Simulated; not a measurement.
# CoHg, PBE: a self-consistent calculation at fixed positions

Program: an electronic-structure code (development build), plane waves with its own PAW datasets. The cell is a known structure type with other elements put in, at an estimated volume. It was generated, and needn't be a real material.

## Input

Lengths are in Å, energies in eV and positions fractional. Keys for the starting density, mixing and convergence are left out.

```yaml
crystal:
  lattice:
    - [1.610395, 2.789284, 0.0]
    - [-1.610395, 2.789284, 0.0]
    - [0.0, -1.859523, 3.907029]
  atoms:
    - { symbol: Co, position: [0.5, 0.5, 0.5] }
    - { symbol: Hg, position: [0.0, 0.0, 0.0] }
kpoints:
  mp_grid: { grid: [7, 7, 5], shift: [0.0, 0.0, 0.0] }
magnetization:
  spin_polarized: false
scf:
  occupations: { method: fermi_dirac }
  lower_state_search: "off"
hamiltonian:
  pseudopotentials: { kind: paw }
  xc: pbe
basis:
  ecutwfc: 420
```

## Result

- Free energy: -18938.1463 eV per cell, -9469.0731 eV per atom (its zero depends on the PAW datasets)
- Energy extrapolated to zero smearing: -18938.0735 eV per cell
- Valence electrons: 37
- k-points at the start of the run: 72
- Spin: not polarised

Electrons near each atom are the smooth valence density's integral over a sphere (radii in Å: Co 1.39, Hg 1.40). The spheres may overlap, only waves up to 11 Å⁻¹ are summed, and the values aren't ionic charges.

| Atom | Electrons |
|---|---|
| Co 1 | 16.36 |
| Hg 2 | 18.72 |

Long-wave Fourier components of the smooth valence density, as its integral over the cell times exp(-iG·r), in electrons:

| h k l | d, Å | Re | Im |
|---|---|---|---|
| 0 0 1 | 3.907 | 0.83 | 0.00 |
| 0 1 0 | 2.713 | -0.51 | 0.00 |
| 1 0 0 | 2.713 | -0.51 | 0.00 |
| 1 1 -1 | 2.713 | -0.51 | 0.00 |
| 0 1 -1 | 2.519 | 21.9 | 0.00 |
| 1 0 -1 | 2.519 | 21.9 | 0.00 |
| 1 1 0 | 2.519 | 21.9 | 0.00 |
| 0 1 1 | 2.020 | 17.5 | 0.00 |
| 1 0 1 | 2.020 | 17.5 | 0.00 |
| 1 1 -2 | 2.020 | 17.5 | 0.00 |
| 0 0 2 | 1.954 | 16.8 | 0.00 |
| 0 1 -2 | 1.795 | -2.26 | 0.00 |
| 1 0 -2 | 1.795 | -2.26 | 0.00 |
| 1 1 1 | 1.795 | -2.26 | 0.00 |

This state isn't known to be the ground state.
